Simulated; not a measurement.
# Ti2Au2, PBE0: a self-consistent calculation at fixed positions

Program: an electronic-structure code (development build), plane waves with its own PAW datasets. The cell is a known structure type with other elements put in, at an estimated volume. It was generated, and needn't be a real material.

## Input

Lengths are in Å, energies in eV and positions fractional. Keys for the starting density, mixing and convergence are left out.

```yaml
crystal:
  lattice:
    - [4.07406, 0.0, 0.0]
    - [0.0, 4.07406, 0.0]
    - [0.0, 0.0, 3.916348]
  atoms:
    - { symbol: Ti, position: [0.0, 0.5, 0.5], spin: -1.0 }
    - { symbol: Ti, position: [0.5, 0.0, 0.5], spin: 1.0 }
    - { symbol: Au, position: [0.0, 0.0, 0.0] }
    - { symbol: Au, position: [0.5, 0.5, 0.0] }
kpoints:
  mp_grid: { grid: [5, 5, 5], shift: [0, 0, 0] }
magnetization:
  spin_polarized: true
scf:
  occupations: { method: fermi_dirac }
hamiltonian:
  pseudopotentials: { kind: paw }
  xc: pbe0
basis:
  ecutwfc: 420
```

## Result

- Free energy: -31298.7342 eV per cell, -7824.6836 eV per atom (its zero depends on the PAW datasets)
- Energy extrapolated to zero smearing: -31298.7240 eV per cell
- Valence electrons: 62
- k-points at the start of the run: 18
- Spin: collinear
- Total spin moment of the cell: about 1.9 μB

Electrons near each atom are the smooth valence density's integral over a sphere (radii in Å: Ti 1.40, Au 1.40). The spheres may overlap, only waves up to 11 Å⁻¹ are summed, and the values aren't ionic charges. The spin moments are the program's own, from other spheres that don't overlap.

| Atom | Electrons | Spin moment, μB |
|---|---|---|
| Ti 1 | 10.86 | 0.77 |
| Ti 2 | 10.86 | 0.77 |
| Au 3 | 18.12 | 0.04 |
| Au 4 | 18.12 | 0.04 |

Long-wave Fourier components of the smooth valence density, as the integral over the cell of the density times exp(-iG·r), in electrons:

| h k l | d, Å | Re | Im |
|---|---|---|---|
| 0 0 1 | 3.916 | 10.8 | 0.00 |
| 1 1 0 | 2.881 | 8.76 | 0.00 |
| 1 -1 0 | 2.881 | 8.76 | 0.00 |
| 1 1 1 | 2.321 | 28.9 | 0.00 |
| 1 1 -1 | 2.321 | 28.9 | 0.00 |
| 1 -1 1 | 2.321 | 28.9 | 0.00 |
| 1 -1 -1 | 2.321 | 28.9 | 0.00 |
| 0 2 0 | 2.037 | 24.1 | 0.00 |
| 2 0 0 | 2.037 | 24.1 | 0.00 |
| 0 0 2 | 1.958 | 22.9 | 0.00 |
| 0 2 1 | 1.807 | 3.22 | 0.00 |
| 0 2 -1 | 1.807 | 3.22 | 0.00 |
| 2 0 1 | 1.807 | 3.22 | 0.00 |
| 2 0 -1 | 1.807 | 3.22 | 0.00 |

This state isn't known to be the ground state.
